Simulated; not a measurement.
# B2Ho, r2SCAN: a self-consistent calculation at fixed positions

Program: an electronic-structure code (development build), plane waves with its own PAW datasets. The cell is a known structure type with other elements put in, then strained and with its atoms displaced. It was generated, and needn't be a real material.

## Input

Lengths are in Å, energies in eV and positions fractional. Keys for the starting density, mixing and convergence are left out.

```yaml
crystal:
  lattice:
    - [3.222948, 0.004483, 0.003405]
    - [-1.607592, 2.791777, -0.007716]
    - [0.003957, -0.00807, 3.742039]
  atoms:
    - { symbol: B, position: [0.338618, 0.674262, 0.500413] }
    - { symbol: B, position: [0.658349, 0.335328, 0.497569] }
    - { symbol: Ho, position: [0.993098, 0.006227, 0.995352], spin: 4.0 }
kpoints:
  mp_grid: { grid: [6, 6, 5], shift: [0.0, 0.5, 0.5] }
magnetization:
  spin_polarized: true
scf:
  occupations: { method: fermi_dirac, width: 0.1494 }
hamiltonian:
  pseudopotentials: { kind: paw }
  xc: r2scan
basis:
  ecutwfc: 500
```

## Result

- Free energy: -11647.0083 eV per cell, -3882.3361 eV per atom (its zero depends on the PAW datasets)
- Energy extrapolated to zero smearing: -11646.9685 eV per cell
- Valence electrons: 27
- k-points at the start of the run: 90
- Spin: collinear
- Total spin moment of the cell: about 4.1 μB

Electrons near each atom are the smooth valence density's integral over a sphere (radii in Å: B 1.15, Ho 1.40). The spheres may overlap, only waves up to 11 Å⁻¹ are summed, and the values aren't ionic charges. The spin moments are the program's own, from other spheres that don't overlap.

| Atom | Electrons | Spin moment, μB |
|---|---|---|
| B 1 | 3.11 | -0.01 |
| B 2 | 3.11 | -0.01 |
| Ho 3 | 19.14 | 4.01 |

Long-wave Fourier components of the smooth valence density, as the integral over the cell of the density times exp(-iG·r), in electrons:

| h k l | d, Å | Re | Im |
|---|---|---|---|
| 0 0 1 | 3.742 | 11.7 | 0.43 |
| 1 0 0 | 2.795 | 11.3 | 0.54 |
| 0 1 0 | 2.794 | 11.5 | -0.46 |
| 1 -1 0 | 2.788 | 11.5 | 1.00 |
| 0 1 -1 | 2.243 | 11.2 | -0.74 |
| 1 -1 1 | 2.240 | 11.1 | 1.20 |
| 1 0 -1 | 2.240 | 11.3 | 0.15 |
| 1 0 1 | 2.239 | 11.3 | 0.77 |
| 0 1 1 | 2.234 | 11.2 | -0.12 |
| 1 -1 -1 | 2.232 | 11.2 | 0.58 |
| 0 0 2 | 1.871 | 9.05 | 0.50 |
| 1 1 0 | 1.615 | 6.92 | 0.02 |
| 2 -1 0 | 1.611 | 6.83 | 0.85 |
| 1 -2 0 | 1.611 | 6.81 | 0.82 |

This state isn't known to be the ground state. An open f shell has many self-consistent states, and a run often ends in a higher one.
